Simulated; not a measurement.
# Mg8F15, r2SCAN: a self-consistent calculation at fixed positions

Program: an electronic-structure code (development build), plane waves with its own PAW datasets. The cell is a crystal's, with a point defect. It was generated, and needn't be a real material.

## Input

Lengths are in Å, energies in eV and positions fractional. Keys for the starting density, mixing and convergence are left out.

```yaml
crystal:
  lattice:
    - [4.68546784, 4.68546784, 0.0]
    - [-4.68546784, 4.68546784, 0.0]
    - [0.0, 0.0, 6.18481755]
  atoms:
    - { symbol: Mg, position: [0.0, 0.0, 0.0], spin: 0.3333 }
    - { symbol: Mg, position: [0.0, 0.0, 0.5], spin: 0.3333 }
    - { symbol: Mg, position: [0.5, 0.5, 0.0] }
    - { symbol: Mg, position: [0.5, 0.5, 0.5] }
    - { symbol: Mg, position: [0.5, 0.0, 0.25] }
    - { symbol: Mg, position: [0.5, 0.0, 0.75] }
    - { symbol: Mg, position: [0.0, 0.5, 0.25] }
    - { symbol: Mg, position: [0.0, 0.5, 0.75], spin: 0.3333 }
    - { symbol: F, position: [0.304, 0.0, 0.0] }
    - { symbol: F, position: [0.304, 0.0, 0.5] }
    - { symbol: F, position: [0.804, 0.5, 0.0] }
    - { symbol: F, position: [0.804, 0.5, 0.5] }
    - { symbol: F, position: [0.696, 0.0, 0.0] }
    - { symbol: F, position: [0.696, 0.0, 0.5] }
    - { symbol: F, position: [0.196, 0.5, 0.0] }
    - { symbol: F, position: [0.196, 0.5, 0.5] }
    - { symbol: F, position: [0.5, 0.696, 0.25] }
    - { symbol: F, position: [0.5, 0.696, 0.75] }
    - { symbol: F, position: [0.0, 0.196, 0.25] }
    - { symbol: F, position: [0.0, 0.196, 0.75] }
    - { symbol: F, position: [0.5, 0.304, 0.25] }
    - { symbol: F, position: [0.5, 0.304, 0.75] }
    - { symbol: F, position: [0.0, 0.804, 0.25] }
kpoints:
  mp_grid: { grid: [3, 3, 3], shift: [0.0, 0.0, 0.5] }
magnetization:
  spin_polarized: true
scf:
  occupations: { method: fermi_dirac, width: 0.0366 }
hamiltonian:
  pseudopotentials: { kind: paw }
  xc: r2scan
basis:
  ecutwfc: 500
```

## Result

- Free energy: -27598.7091 eV per cell, -1199.9439 eV per atom (its zero depends on the PAW datasets)
- Energy extrapolated to zero smearing: -27598.7091 eV per cell
- Valence electrons: 185
- k-points at the start of the run: 8
- Spin: collinear
- Total spin moment of the cell: about -1.0 μB

Electrons near each atom are the smooth valence density's integral over a sphere (radii in Å: Mg 1.40, F 0.96). The spheres may overlap, only waves up to 11 Å⁻¹ are summed, and the values aren't ionic charges. The spin moments are the program's own, from other spheres that don't overlap.

| Atom | Electrons | Spin moment, μB |
|---|---|---|
| Mg 1 | 9.51 | -0.02 |
| Mg 2 | 9.51 | -0.02 |
| Mg 3 | 9.67 | 0.00 |
| Mg 4 | 9.67 | 0.00 |
| Mg 5 | 9.67 | 0.00 |
| Mg 6 | 9.67 | 0.00 |
| Mg 7 | 9.67 | 0.00 |
| Mg 8 | 9.49 | -0.02 |
| F 9 | 6.79 | -0.01 |
| F 10 | 6.79 | -0.01 |
| F 11 | 6.79 | -0.01 |
| F 12 | 6.79 | -0.01 |
| F 13 | 6.79 | -0.01 |
| F 14 | 6.79 | -0.01 |
| F 15 | 6.79 | -0.01 |
| F 16 | 6.79 | -0.01 |
| F 17 | 6.80 | 0.00 |
| F 18 | 6.80 | -0.01 |
| F 19 | 6.80 | 0.00 |
| F 20 | 6.79 | -0.02 |
| F 21 | 6.80 | 0.00 |
| F 22 | 6.80 | 0.00 |
| F 23 | 6.79 | -0.01 |

Long-wave Fourier components of the smooth valence density, as its integral over the cell times exp(-iG·r), in electrons:

| h k l | d, Å | Re | Im |
|---|---|---|---|
| 0 1 0 | 6.626 | -2.21 | -6.26 |
| 1 0 0 | 6.626 | -6.66 | 0.00 |
| 0 0 1 | 6.185 | 0.00 | -6.61 |
| 1 1 0 | 4.686 | -2.10 | -5.96 |
| 1 -1 0 | 4.686 | -2.10 | 5.96 |
| 0 1 1 | 4.521 | 5.92 | -2.08 |
| 0 1 -1 | 4.521 | -5.92 | 2.08 |
| 1 0 1 | 4.521 | 0.00 | -6.29 |
| 1 0 -1 | 4.521 | 0.00 | 6.29 |
| 1 1 1 | 3.735 | 5.62 | -1.98 |
| 1 1 -1 | 3.735 | -5.62 | 1.98 |
| 1 -1 1 | 3.735 | -5.62 | -1.98 |
| 1 -1 -1 | 3.735 | 5.62 | 1.98 |
| 0 2 0 | 3.313 | 73.3 | -3.58 |

This state isn't known to be the ground state.
